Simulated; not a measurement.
# In4F6, a composed functional: a self-consistent calculation at fixed positions

Program: an electronic-structure code (development build), plane waves with its own PAW datasets. The cell is a known structure type with other elements put in, at an estimated volume. It was generated, and needn't be a real material.

## Input

Lengths are in Å, energies in eV and positions fractional. Keys for the starting density, mixing and convergence are left out.

```yaml
crystal:
  lattice:
    - [0.0, 6.079115, 0.0]
    - [5.279181, -3.039557, 0.0]
    - [3.45442, 0.0, -5.71068]
  atoms:
    - { symbol: In, position: [0.44447, 0.08426, 0.87488] }
    - { symbol: In, position: [0.63979, 0.08426, 0.37488] }
    - { symbol: In, position: [0.13232, 0.40052, 0.88441] }
    - { symbol: In, position: [0.2682, 0.40052, 0.38441] }
    - { symbol: F, position: [0.0811, 0.99, 0.0162] }
    - { symbol: F, position: [0.9089, 0.99, 0.5162] }
    - { symbol: F, position: [0.2453, 0.6756, 0.5001] }
    - { symbol: F, position: [0.4303, 0.6756, 0.0001] }
    - { symbol: F, position: [0.7581, 0.3482, 0.9916] }
    - { symbol: F, position: [0.5901, 0.3482, 0.4916] }
kpoints:
  mp_grid: { grid: [4, 4, 3], shift: [0.0, 0.0, 0.5] }
magnetization:
  spin_polarized: false
scf:
  occupations: { method: fermi_dirac }
  lower_state_search: "off"
hamiltonian:
  pseudopotentials: { kind: paw }
  xc:
    exchange: { pbe: { weight: 1.0, kappa: 0.729, mu: 0.208 } }
    correlation: pbe
basis:
  ecutwfc: 420
```

## Result

- Free energy: -27187.4403 eV per cell, -2718.7440 eV per atom (its zero depends on the PAW datasets)
- Energy extrapolated to zero smearing: -27187.4065 eV per cell
- Valence electrons: 94
- k-points at the start of the run: 17
- Spin: not polarised

Electrons near each atom are the smooth valence density's integral over a sphere (radii in Å: In 1.40, F 0.96). The spheres may overlap, only waves up to 11 Å⁻¹ are summed, and the values aren't ionic charges.

| Atom | Electrons |
|---|---|
| In 1 | 11.50 |
| In 2 | 11.50 |
| In 3 | 11.50 |
| In 4 | 11.50 |
| F 5 | 6.71 |
| F 6 | 6.71 |
| F 7 | 6.71 |
| F 8 | 6.71 |
| F 9 | 6.71 |
| F 10 | 6.71 |

Long-wave Fourier components of the smooth valence density, as its integral over the cell times exp(-iG·r), in electrons:

| h k l | d, Å | Re | Im |
|---|---|---|---|
| 1 0 0 | 5.044 | -10.0 | -12.3 |
| 1 -1 0 | 5.044 | -10.0 | 12.3 |
| 0 1 0 | 4.517 | 0.68 | -19.5 |
| 1 0 1 | 4.476 | 8.76 | -2.46 |
| 1 -1 -1 | 4.476 | -8.76 | -2.46 |
| 1 0 -1 | 3.333 | -1.31 | -7.50 |
| 1 -1 1 | 3.333 | 1.31 | -7.50 |
| 0 1 2 | 3.308 | 16.6 | -1.50 |
| 1 1 1 | 3.046 | -0.59 | -32.4 |
| 1 -2 -1 | 3.046 | 0.59 | -32.4 |
| 2 -1 0 | 3.040 | 30.2 | 0.00 |
| 1 -1 -2 | 2.865 | 9.11 | 10.3 |
| 1 0 2 | 2.865 | 9.11 | -10.3 |
| 0 0 2 | 2.855 | 33.3 | 27.8 |

This state isn't known to be the ground state.
